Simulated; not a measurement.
# SnCH2, r2SCAN: a self-consistent calculation at fixed positions

Program: an electronic-structure code (development build), plane waves with its own PAW datasets. The system is an isolated atom, molecule or cluster in a periodic box.

## Input

Lengths are in Å, energies in eV and positions fractional. Keys for the starting density, mixing and convergence are left out.

```yaml
crystal:
  lattice:
    - [11.012965, 0.0, 0.0]
    - [0.0, 13.275395, 0.0]
    - [0.0, 0.0, 9.295279]
  atoms:
    - { symbol: Sn, position: [0.508331601, 0.456957842, 0.504816421] }
    - { symbol: C, position: [0.454200472, 0.574512319, 0.505152147] }
    - { symbol: H, position: [0.582333295, 0.346486789, 0.494847853] }
    - { symbol: H, position: [0.417666705, 0.653513211, 0.503029372] }
kpoints:
  mp_grid: { grid: [1, 1, 1], shift: [0.0, 0.0, 0.0] }
magnetization:
  spin_polarized: false
scf:
  occupations: { method: gaussian, width: 0.0325 }
  lower_state_search: "off"
hamiltonian:
  pseudopotentials: { kind: paw }
  xc: r2scan
basis:
  ecutwfc: 500
```

## Result

- Free energy: -6315.2518 eV per cell, -1578.8130 eV per atom (its zero depends on the PAW datasets)
- Energy extrapolated to zero smearing: -6315.2518 eV per cell
- Valence electrons: 20
- k-points at the start of the run: 1
- Spin: not polarised

Electrons near each atom are the smooth valence density's integral over a sphere (radii in Å: Sn 1.40, C 1.06, H 0.66). The spheres may overlap, only waves up to 11 Å⁻¹ are summed, and the values aren't ionic charges.

| Atom | Electrons |
|---|---|
| Sn 1 | 12.96 |
| C 2 | 4.11 |
| H 3 | 0.62 |
| H 4 | 0.79 |

Long-wave Fourier components of the smooth valence density, as its integral over the cell times exp(-iG·r), in electrons:

| h k l | d, Å | Re | Im |
|---|---|---|---|
| 0 1 0 | 13.275 | -17.7 | -1.67 |
| 1 0 0 | 11.013 | -18.6 | -0.48 |
| 0 0 1 | 9.295 | -18.7 | 0.51 |
| 1 1 0 | 8.476 | 17.9 | 2.06 |
| 1 -1 0 | 8.476 | 15.2 | -1.26 |
| 0 1 1 | 7.614 | 16.5 | 1.12 |
| 0 1 -1 | 7.614 | 16.5 | 2.07 |
| 1 0 1 | 7.103 | 17.5 | -0.06 |
| 1 0 -1 | 7.103 | 17.4 | 0.91 |
| 0 2 0 | 6.638 | 12.2 | 3.09 |
| 1 1 1 | 6.263 | -16.9 | -1.49 |
| 1 1 -1 | 6.263 | -16.8 | -2.41 |
| 1 -1 1 | 6.263 | -14.3 | 1.67 |
| 1 -1 -1 | 6.263 | -14.2 | 0.81 |

This state isn't known to be the ground state.
